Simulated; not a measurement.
# Ge2Lu2Au2, a composed functional: a self-consistent calculation at fixed positions

Program: an electronic-structure code (development build), plane waves with its own PAW datasets. The cell is strained, with displaced atoms. It was generated, and needn't be a real material.

## Input

Lengths are in Å, energies in eV and positions fractional. Keys for the starting density, mixing and convergence are left out.

```yaml
crystal:
  lattice:
    - [4.543929, -0.004596, -0.046841]
    - [-2.275945, 3.791815, 0.12132]
    - [-0.07612, 0.183708, 7.135159]
  atoms:
    - { symbol: Ge, position: [0.366694, 0.556254, 0.268448] }
    - { symbol: Ge, position: [0.591252, 0.364712, 0.781699] }
    - { symbol: Lu, position: [0.011639, 0.990119, 0.010735] }
    - { symbol: Lu, position: [0.987231, 0.984435, 0.511137] }
    - { symbol: Au, position: [0.312471, 0.736723, 0.691966] }
    - { symbol: Au, position: [0.674247, 0.320247, 0.150593] }
kpoints:
  mp_grid: { grid: [3, 3, 2], shift: [0, 0, 0] }
magnetization:
  spin_polarized: false
scf:
  occupations: { method: fermi_dirac }
hamiltonian:
  pseudopotentials: { kind: paw }
  xc:
    exchange: pbe
    correlation: pbe
    exx: [{ coeff: 0.373, omega: 0.437 }, { coeff: 0.114 }]
basis:
  ecutwfc: 420
```

## Result

The hybrid ran on the mesh above. Its free energy and density were then corrected to a 5×5×3 mesh, by adding the change that a PBE run showed between the two meshes.

- Free energy: -64362.3167 eV per cell, -10727.0528 eV per atom (its zero depends on the PAW datasets)
- Valence electrons: 116
- k-points at the start of the run: 10
- Spin: not polarised

Electrons near each atom are the smooth valence density's integral over a sphere (radii in Å: Ge 1.40, Lu 1.40, Au 1.40). The spheres may overlap, only waves up to 11 Å⁻¹ are summed, and the values aren't ionic charges.

| Atom | Electrons |
|---|---|
| Ge 1 | 13.16 |
| Ge 2 | 13.14 |
| Lu 3 | 22.95 |
| Lu 4 | 22.93 |
| Au 5 | 18.12 |
| Au 6 | 18.18 |

Long-wave Fourier components of the smooth valence density, as the integral over the cell of the density times exp(-iG·r), in electrons:

| h k l | d, Å | Re | Im |
|---|---|---|---|
| 0 0 1 | 7.127 | 5.02 | 1.99 |
| 1 -1 0 | 3.898 | 23.4 | -8.39 |
| 1 0 0 | 3.893 | 10.3 | -2.64 |
| 0 1 0 | 3.786 | 13.9 | -0.02 |
| 0 0 2 | 3.563 | 2.92 | -20.3 |
| 1 -1 -1 | 3.486 | -6.46 | -6.93 |
| 1 0 1 | 3.429 | 4.67 | 8.91 |
| 0 1 1 | 3.417 | -13.6 | -7.61 |
| 1 0 -1 | 3.405 | -9.79 | 11.6 |
| 1 -1 1 | 3.357 | 4.92 | -20.0 |
| 0 1 -1 | 3.274 | 7.19 | -20.1 |
| 1 -1 -2 | 2.690 | 39.7 | -12.5 |
| 0 1 2 | 2.664 | 47.5 | -2.92 |
| 1 0 2 | 2.640 | 50.4 | 4.75 |

This state isn't known to be the ground state.
